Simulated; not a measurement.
# Sr2N2O6, a composed functional: a self-consistent calculation at fixed positions

Program: an electronic-structure code (development build), plane waves with its own PAW datasets. The cell is disordered. It was generated, and needn't be a real material.

## Input

Lengths are in Å, energies in eV and positions fractional. Keys for the starting density, mixing and convergence are left out.

```yaml
crystal:
  lattice:
    - [5.206599, -0.478715, 0.734378]
    - [-1.020694, 4.932814, -1.281551]
    - [-0.37571, 0.039442, 5.818041]
  atoms:
    - { symbol: Sr, position: [0.002646, 0.022652, 0.287705] }
    - { symbol: Sr, position: [0.183834, 0.684897, 0.709044] }
    - { symbol: "N", position: [0.588019, 0.132618, 0.585919] }
    - { symbol: "N", position: [0.560538, 0.165157, 0.009463] }
    - { symbol: O, position: [0.702693, 0.86211, 0.877773] }
    - { symbol: O, position: [0.540284, 0.34186, 0.366781] }
    - { symbol: O, position: [0.85303, 0.449015, 0.183801] }
    - { symbol: O, position: [0.073862, 0.188135, 0.85808] }
    - { symbol: O, position: [0.302334, 0.491644, 0.08304] }
    - { symbol: O, position: [0.570756, 0.470098, 0.841078] }
kpoints:
  mp_grid: { grid: [4, 4, 3], shift: [0.0, 0.0, 0.0] }
magnetization:
  spin_polarized: false
scf:
  occupations: { method: fermi_dirac, width: 0.016 }
  lower_state_search: "off"
hamiltonian:
  pseudopotentials: { kind: paw }
  xc: { exchange: r2scan, correlation: pbesol }
basis:
  ecutwfc: 500
```

## Result

- Free energy: -11291.6708 eV per cell, -1129.1671 eV per atom (its zero depends on the PAW datasets)
- Energy extrapolated to zero smearing: -11291.6707 eV per cell
- Valence electrons: 66
- k-points at the start of the run: 26
- Spin: not polarised

Electrons near each atom are the smooth valence density's integral over a sphere (radii in Å: Sr 1.40, N 1.02, O 0.95). The spheres may overlap, only waves up to 11 Å⁻¹ are summed, and the values aren't ionic charges.

| Atom | Electrons |
|---|---|
| Sr 1 | 7.92 |
| Sr 2 | 7.92 |
| N 3 | 4.29 |
| N 4 | 4.15 |
| O 5 | 5.37 |
| O 6 | 5.33 |
| O 7 | 5.34 |
| O 8 | 5.36 |
| O 9 | 5.32 |
| O 10 | 5.27 |

Long-wave Fourier components of the smooth valence density, as its integral over the cell times exp(-iG·r), in electrons:

| h k l | d, Å | Re | Im |
|---|---|---|---|
| 0 0 1 | 5.678 | 10.8 | 2.97 |
| 1 0 0 | 5.013 | -3.01 | 2.86 |
| 0 1 0 | 4.819 | -3.93 | -9.84 |
| 1 -1 0 | 4.169 | 3.13 | -0.87 |
| 0 1 -1 | 4.139 | 3.20 | -2.31 |
| 1 0 1 | 3.765 | 2.90 | -3.66 |
| 1 0 -1 | 3.751 | -2.91 | 5.22 |
| 1 -1 1 | 3.712 | 0.12 | 4.81 |
| 0 1 1 | 3.337 | -11.1 | 1.71 |
| 1 -1 -1 | 3.093 | 10.2 | 9.23 |
| 1 1 0 | 3.041 | 9.36 | 8.03 |
| 1 1 -1 | 2.843 | -2.72 | 0.34 |
| 0 0 2 | 2.839 | -6.95 | 6.10 |
| 0 1 -2 | 2.715 | -0.91 | -9.13 |

This state isn't known to be the ground state.
